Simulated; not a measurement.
# Ir4Cm2, PBE +U: a self-consistent calculation at fixed positions

Program: an electronic-structure code (development build), plane waves with its own PAW datasets. The cell is strained, with displaced atoms. It was generated, and needn't be a real material.

## Input

Lengths are in Å, energies in eV and positions fractional. Keys for the starting density, mixing and convergence are left out.

```yaml
crystal:
  lattice:
    - [-0.017701, 3.758936, 3.867888]
    - [3.821974, -0.014778, 3.864964]
    - [3.833645, 3.767683, -0.026449]
  atoms:
    - { symbol: Ir, position: [0.623146, 0.625305, 0.634024], spin: 1.0 }
    - { symbol: Ir, position: [0.123778, 0.633332, 0.616627], spin: 1.0 }
    - { symbol: Ir, position: [0.628478, 0.634359, 0.135601], spin: 1.0 }
    - { symbol: Ir, position: [0.615553, 0.105741, 0.648175], spin: 1.0 }
    - { symbol: Cm, position: [0.998985, 0.016927, 0.987821], spin: 7.0 }
    - { symbol: Cm, position: [0.257059, 0.251817, 0.246389], spin: 7.0 }
kpoints:
  mp_grid: { grid: [4, 4, 4], shift: [0.5, 0.5, 0.0] }
magnetization:
  spin_polarized: true
scf:
  occupations: { method: fermi_dirac }
hamiltonian:
  pseudopotentials: { kind: paw }
  xc: pbe
  hubbard:
    projectors: all-electron-ortho-atomic
    sites: [{ species: Cm, l: f, u_eff: 4.35 }]
basis:
  ecutwfc: 420
```

## Result

- Free energy: -80132.9812 eV per cell, -13355.4969 eV per atom (its zero depends on the PAW datasets)
- Energy extrapolated to zero smearing: -80132.9127 eV per cell
- Valence electrons: 104
- k-points at the start of the run: 32
- Spin: collinear
- Total spin moment of the cell: about 14.1 μB

Electrons near each atom are the smooth valence density's integral over a sphere (radii in Å: Ir 1.40, Cm 1.40). The spheres may overlap, only waves up to 11 Å⁻¹ are summed, and the values aren't ionic charges. The spin moments are the program's own, from other spheres that don't overlap.

| Atom | Electrons | Spin moment, μB |
|---|---|---|
| Ir 1 | 16.09 | -0.10 |
| Ir 2 | 16.07 | -0.10 |
| Ir 3 | 16.08 | -0.10 |
| Ir 4 | 16.10 | -0.10 |
| Cm 5 | 15.43 | 6.91 |
| Cm 6 | 15.43 | 6.93 |

Long-wave Fourier components of the smooth valence density, as its integral over the cell times exp(-iG·r), in electrons:

| h k l | d, Å | Re | Im |
|---|---|---|---|
| 0 0 1 | 4.438 | -4.47 | 7.28 |
| 1 0 0 | 4.425 | -6.55 | 5.29 |
| 0 1 0 | 4.421 | -3.71 | 6.43 |
| 1 1 1 | 4.398 | -5.60 | -5.28 |
| 1 1 0 | 3.880 | -2.56 | -0.70 |
| 0 1 1 | 3.837 | 1.11 | -0.56 |
| 1 0 1 | 3.771 | -1.28 | 1.21 |
| 1 0 -1 | 2.738 | 16.8 | 1.28 |
| 1 2 1 | 2.718 | 16.8 | -4.68 |
| 0 1 -1 | 2.712 | 17.0 | -4.74 |
| 2 1 1 | 2.696 | 16.6 | -1.28 |
| 1 -1 0 | 2.691 | 16.7 | 1.13 |
| 1 1 2 | 2.687 | 16.9 | 2.74 |
| 1 1 -1 | 2.339 | 17.3 | -17.6 |

This state isn't known to be the ground state. An open f shell has many self-consistent states, and a run often ends in a higher one.
